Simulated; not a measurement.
# Cu2Yb2As4, PBE +U: a self-consistent calculation at fixed positions

Program: an electronic-structure code (development build), plane waves with its own PAW datasets. The cell matches entry 1536173 of the Crystallography Open Database, at 1.043 times its volume per atom.

## Input

Lengths are in Å, energies in eV and positions fractional. Keys for the starting density, mixing and convergence are left out.

```yaml
crystal:
  lattice:
    - [3.8959039, 0.0, 0.0]
    - [0.0, 3.8959039, 0.0]
    - [0.0, 0.0, 9.8796959]
  atoms:
    - { symbol: Cu, position: [0.75, 0.25, 0.5] }
    - { symbol: Cu, position: [0.25, 0.75, 0.5] }
    - { symbol: Yb, position: [0.25, 0.25, 0.23624] }
    - { symbol: Yb, position: [0.75, 0.75, 0.76376] }
    - { symbol: As, position: [0.75, 0.25, 0.0] }
    - { symbol: As, position: [0.25, 0.75, 0.0] }
    - { symbol: As, position: [0.75, 0.75, 0.33484] }
    - { symbol: As, position: [0.25, 0.25, 0.66516] }
kpoints:
  mp_grid: { grid: [5, 5, 2], shift: [0.5, 0.5, 0.5] }
magnetization:
  spin_polarized: true
scf:
  occupations: { method: fermi_dirac }
hamiltonian:
  pseudopotentials: { kind: paw }
  xc: pbe
  hubbard:
    projectors: all-electron-ortho-atomic
    sites:
      - { species: Cu, l: d, u_eff: 4.35 }
      - { species: Yb, l: f, u_eff: 4.31 }
basis:
  ecutwfc: 420
```

## Result

- Free energy: -60267.9390 eV per cell, -7533.4924 eV per atom (its zero depends on the PAW datasets)
- Energy extrapolated to zero smearing: -60267.8549 eV per cell
- Valence electrons: 146
- k-points at the start of the run: 25 (the crystal's symmetry wasn't imposed)
- Spin: collinear, with every site's spin moment under 0.01 μB

Electrons near each atom are the smooth valence density's integral over a sphere (radii in Å: Cu 1.40, Yb 1.40, As 1.40). The spheres may overlap, only waves up to 11 Å⁻¹ are summed, and the values aren't ionic charges.

| Atom | Electrons |
|---|---|
| Cu 1 | 18.65 |
| Cu 2 | 18.65 |
| Yb 3 | 22.14 |
| Yb 4 | 22.14 |
| As 5 | 14.01 |
| As 6 | 14.01 |
| As 7 | 14.23 |
| As 8 | 14.23 |

Long-wave Fourier components of the smooth valence density, as its integral over the cell times exp(-iG·r), in electrons:

| h k l | d, Å | Re | Im |
|---|---|---|---|
| 0 0 1 | 9.880 | -18.9 | 0.00 |
| 0 0 2 | 4.940 | 6.92 | 0.00 |
| 0 1 1 | 3.624 | -16.9 | 0.00 |
| 0 1 -1 | 3.624 | 16.9 | 0.00 |
| 1 0 1 | 3.624 | -16.9 | 0.00 |
| 1 0 -1 | 3.624 | 16.9 | 0.00 |
| 0 0 3 | 3.293 | 3.14 | 0.00 |
| 0 1 2 | 3.059 | -23.6 | 0.00 |
| 0 1 -2 | 3.059 | 23.6 | 0.00 |
| 1 0 2 | 3.059 | -23.6 | 0.00 |
| 1 0 -2 | 3.059 | 23.6 | 0.00 |
| 1 1 0 | 2.755 | -3.16 | 0.00 |
| 1 -1 0 | 2.755 | 3.16 | 0.00 |
| 1 1 1 | 2.654 | -2.32 | 0.00 |

This state isn't known to be the ground state.
